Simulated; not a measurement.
# Sn4Si2As10, PBE: a self-consistent calculation at fixed positions

Program: an electronic-structure code (development build), plane waves with its own PAW datasets. The cell is a slab in vacuum. It was generated, and needn't be a real material.

## Input

Lengths are in Å, energies in eV and positions fractional. Keys for the starting density, mixing and convergence are left out.

```yaml
crystal:
  lattice:
    - [5.324361, 0.0, 0.0]
    - [4.2e-05, 10.88761, 0.0]
    - [0.0, 0.0, 21.40256555]
  atoms:
    - { symbol: Sn, position: [0.626368, 0.564797, 0.39415957] }
    - { symbol: Sn, position: [0.091202, 0.213, 0.39686112] }
    - { symbol: Sn, position: [0.108089, 0.687372, 0.48347273] }
    - { symbol: Sn, position: [0.612245, 0.051207, 0.48862358] }
    - { symbol: Si, position: [0.869009, 0.378385, 0.55728501] }
    - { symbol: Si, position: [0.399745, 0.398046, 0.56728827] }
    - { symbol: As, position: [0.352814, 0.892715, 0.56727904] }
    - { symbol: As, position: [0.894092, 0.8869, 0.55967178] }
    - { symbol: As, position: [0.114126, 0.946452, 0.42109265] }
    - { symbol: As, position: [0.596904, 0.167306, 0.58758756] }
    - { symbol: As, position: [0.680292, 0.279052, 0.4473109] }
    - { symbol: As, position: [0.651516, 0.587741, 0.52169305] }
    - { symbol: As, position: [0.063995, 0.450426, 0.44966569] }
    - { symbol: As, position: [0.085881, 0.148329, 0.53617995] }
    - { symbol: As, position: [0.622729, 0.784453, 0.41408652] }
    - { symbol: As, position: [0.14609, 0.61643, 0.60584043] }
kpoints:
  mp_grid: { grid: [4, 2, 1], shift: [0.0, 0.5, 0.0] }
magnetization:
  spin_polarized: false
scf:
  occupations: { method: fermi_dirac }
hamiltonian:
  pseudopotentials: { kind: paw }
  xc: pbe
basis:
  ecutwfc: 420
```

## Result

- Free energy: -73919.0287 eV per cell, -4619.9393 eV per atom (its zero depends on the PAW datasets)
- Energy extrapolated to zero smearing: -73918.8221 eV per cell
- Valence electrons: 214
- k-points at the start of the run: 4
- Spin: not polarised

Electrons near each atom are the smooth valence density's integral over a sphere (radii in Å: Sn 1.40, Si 1.40, As 1.40). The spheres may overlap, only waves up to 11 Å⁻¹ are summed, and the values aren't ionic charges.

| Atom | Electrons |
|---|---|
| Sn 1 | 12.27 |
| Sn 2 | 12.18 |
| Sn 3 | 12.23 |
| Sn 4 | 12.38 |
| Si 5 | 3.13 |
| Si 6 | 2.99 |
| As 7 | 13.85 |
| As 8 | 13.87 |
| As 9 | 13.64 |
| As 10 | 13.93 |
| As 11 | 14.02 |
| As 12 | 13.93 |
| As 13 | 13.98 |
| As 14 | 13.80 |
| As 15 | 13.88 |
| As 16 | 13.69 |

Long-wave Fourier components of the smooth valence density, as its integral over the cell times exp(-iG·r), in electrons:

| h k l | d, Å | Re | Im |
|---|---|---|---|
| 0 0 1 | 21.403 | -191 | -6.57 |
| 0 1 0 | 10.888 | 8.24 | 7.58 |
| 0 0 2 | 10.701 | 133 | 9.67 |
| 0 1 1 | 9.704 | -11.9 | -0.11 |
| 0 1 -1 | 9.704 | -5.48 | -12.5 |
| 0 1 2 | 7.632 | 14.4 | -8.75 |
| 0 1 -2 | 7.632 | 3.83 | 15.0 |
| 0 0 3 | 7.134 | -59.4 | -7.89 |
| 0 1 3 | 5.967 | -13.2 | 17.1 |
| 0 1 -3 | 5.967 | -1.51 | -15.7 |
| 0 2 0 | 5.444 | -1.92 | -20.1 |
| 0 0 4 | 5.351 | -4.41 | 2.42 |
| 1 0 0 | 5.324 | 11.4 | 8.40 |
| 0 2 1 | 5.276 | 8.03 | 20.1 |

This state isn't known to be the ground state.
